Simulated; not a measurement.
# N8Tl4Ni4, PBE +U: a self-consistent calculation at fixed positions

Program: an electronic-structure code (development build), plane waves with its own PAW datasets. The cell is a known structure type with other elements put in, at an estimated volume. It was generated, and needn't be a real material.

## Input

Lengths are in Å, energies in eV and positions fractional. Keys for the starting density, mixing and convergence are left out.

```yaml
crystal:
  lattice:
    - [0.0, 6.26576746, 4.6626497]
    - [-2.71316025, 4.69932837, 0.0]
    - [5.4263205, 3.13288929, -4.6626497]
  atoms:
    - { symbol: "N", position: [0.25, 0.5, 0.25] }
    - { symbol: "N", position: [0.75, 0.5, 0.75] }
    - { symbol: "N", position: [0.0, 0.5, 0.0] }
    - { symbol: "N", position: [0.5, 0.5, 0.5] }
    - { symbol: "N", position: [0.25, 0.0, 0.25] }
    - { symbol: "N", position: [0.75, 0.0, 0.75] }
    - { symbol: "N", position: [0.0, 0.0, 0.5] }
    - { symbol: "N", position: [0.5, 0.0, 0.0] }
    - { symbol: Tl, position: [0.246, 0.754, 0.877] }
    - { symbol: Tl, position: [0.746, 0.754, 0.377] }
    - { symbol: Tl, position: [0.254, 0.246, 0.623] }
    - { symbol: Tl, position: [0.754, 0.246, 0.123] }
    - { symbol: Ni, position: [0.262, 0.238, 0.119] }
    - { symbol: Ni, position: [0.762, 0.238, 0.619] }
    - { symbol: Ni, position: [0.238, 0.762, 0.381] }
    - { symbol: Ni, position: [0.738, 0.762, 0.881] }
kpoints:
  mp_grid: { grid: [3, 5, 3], shift: [0.0, 0.0, 0.0] }
magnetization:
  spin_polarized: true
scf:
  occupations: { method: fermi_dirac }
hamiltonian:
  pseudopotentials: { kind: paw }
  xc: pbe
  hubbard:
    projectors: all-electron-ortho-atomic
    sites:
      - { species: Ni, l: d, u_eff: 3.98 }
      - { species: "N", l: p, u_eff: 0.0 }
    v: [{ species: [Ni, "N"], l: [d, p], v: 0.5, r_cut: 1.997 }]
basis:
  ecutwfc: 420
```

## Result

- Free energy: -72179.9399 eV per cell, -4511.2462 eV per atom (its zero depends on the PAW datasets)
- Energy extrapolated to zero smearing: -72179.7562 eV per cell
- Valence electrons: 164
- k-points at the start of the run: 23
- Spin: collinear
- Total spin moment of the cell: about 8.2 μB

Electrons near each atom are the smooth valence density's integral over a sphere (radii in Å: N 1.02, Tl 1.40, Ni 1.38). The spheres may overlap, only waves up to 11 Å⁻¹ are summed, and the values aren't ionic charges. The spin moments are the program's own, from other spheres that don't overlap.

| Atom | Electrons | Spin moment, μB |
|---|---|---|
| N 1 | 4.90 | 0.51 |
| N 2 | 4.90 | 0.51 |
| N 3 | 4.90 | 0.50 |
| N 4 | 4.90 | 0.50 |
| N 5 | 4.90 | 0.51 |
| N 6 | 4.90 | 0.51 |
| N 7 | 5.02 | 0.35 |
| N 8 | 5.02 | 0.35 |
| Tl 9 | 11.14 | 0.02 |
| Tl 10 | 11.14 | 0.02 |
| Tl 11 | 11.14 | 0.02 |
| Tl 12 | 11.14 | 0.02 |
| Ni 13 | 20.07 | 0.67 |
| Ni 14 | 20.07 | 0.67 |
| Ni 15 | 20.07 | 0.67 |
| Ni 16 | 20.07 | 0.67 |

Long-wave Fourier components of the smooth valence density, as its integral over the cell times exp(-iG·r), in electrons:

| h k l | d, Å | Re | Im |
|---|---|---|---|
| 1 0 -1 | 4.663 | 29.9 | 0.00 |
| 1 0 1 | 4.455 | -35.4 | 0.00 |
| 1 1 -1 | 4.455 | -35.4 | 0.00 |
| 1 1 1 | 4.455 | -35.4 | 0.00 |
| 0 0 2 | 3.901 | 5.37 | 0.00 |
| 2 1 0 | 3.901 | 5.36 | 0.00 |
| 0 1 0 | 3.901 | 5.36 | 0.00 |
| 0 1 2 | 2.805 | -77.0 | 0.00 |
| 2 1 -2 | 2.805 | -77.0 | 0.00 |
| 2 0 0 | 2.805 | -77.0 | 0.00 |
| 0 1 -2 | 2.713 | 75.7 | 0.00 |
| 2 1 2 | 2.713 | 75.7 | 0.00 |
| 2 2 0 | 2.713 | 75.7 | 0.00 |
| 1 0 -3 | 2.404 | 13.0 | 0.00 |

This state isn't known to be the ground state.
